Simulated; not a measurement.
# Rh4Sm2, a composed functional: a self-consistent calculation at fixed positions

Program: an electronic-structure code (development build), plane waves with its own PAW datasets. The cell is strained, with displaced atoms. It was generated, and needn't be a real material.

## Input

Lengths are in Å, energies in eV and positions fractional. Keys for the starting density, mixing and convergence are left out.

```yaml
crystal:
  lattice:
    - [0.045009, 3.7151, 3.744707]
    - [3.742071, 0.040055, 3.74966]
    - [3.738196, 3.716178, 0.043931]
  atoms:
    - { symbol: Rh, position: [0.624163, 0.626039, 0.614963] }
    - { symbol: Rh, position: [0.124016, 0.624516, 0.637155] }
    - { symbol: Rh, position: [0.623417, 0.625892, 0.129151] }
    - { symbol: Rh, position: [0.633053, 0.130819, 0.6209] }
    - { symbol: Sm, position: [0.009887, 0.992341, 0.997443] }
    - { symbol: Sm, position: [0.240118, 0.254762, 0.246392] }
kpoints:
  mp_grid: { grid: [4, 4, 4], shift: [0.0, 0.0, 0.0] }
magnetization:
  spin_polarized: false
scf:
  occupations: { method: fermi_dirac, width: 0.0275 }
  lower_state_search: standard
hamiltonian:
  pseudopotentials: { kind: paw }
  xc: { exchange: r2scan, correlation: pbe }
basis:
  ecutwfc: 500
```

## Result

- Free energy: -42166.8011 eV per cell, -7027.8002 eV per atom (its zero depends on the PAW datasets)
- Energy extrapolated to zero smearing: -42166.7866 eV per cell
- Valence electrons: 100
- k-points at the start of the run: 36
- Spin: not polarised

Electrons near each atom are the smooth valence density's integral over a sphere (radii in Å: Rh 1.40, Sm 1.40). The spheres may overlap, only waves up to 11 Å⁻¹ are summed, and the values aren't ionic charges.

| Atom | Electrons |
|---|---|
| Rh 1 | 16.52 |
| Rh 2 | 16.54 |
| Rh 3 | 16.54 |
| Rh 4 | 16.53 |
| Sm 5 | 13.88 |
| Sm 6 | 13.89 |

Long-wave Fourier components of the smooth valence density, as its integral over the cell times exp(-iG·r), in electrons:

| h k l | d, Å | Re | Im |
|---|---|---|---|
| 1 1 1 | 4.337 | -10.2 | -5.53 |
| 0 1 0 | 4.275 | -8.20 | 7.88 |
| 0 0 1 | 4.269 | -7.63 | 7.35 |
| 1 0 0 | 4.267 | -6.47 | 7.26 |
| 1 1 0 | 3.725 | 1.02 | -0.54 |
| 0 1 1 | 3.717 | 0.29 | 0.80 |
| 1 0 1 | 3.695 | 1.65 | -1.37 |
| 1 2 1 | 2.648 | 15.0 | 0.11 |
| 2 1 1 | 2.637 | 14.9 | -0.80 |
| 1 1 2 | 2.635 | 14.9 | -1.72 |
| 1 0 -1 | 2.614 | 14.8 | -2.68 |
| 0 1 -1 | 2.610 | 14.7 | 0.34 |
| 1 -1 0 | 2.606 | 14.7 | 0.23 |
| 2 2 1 | 2.261 | 17.2 | -18.2 |

This state isn't known to be the ground state.
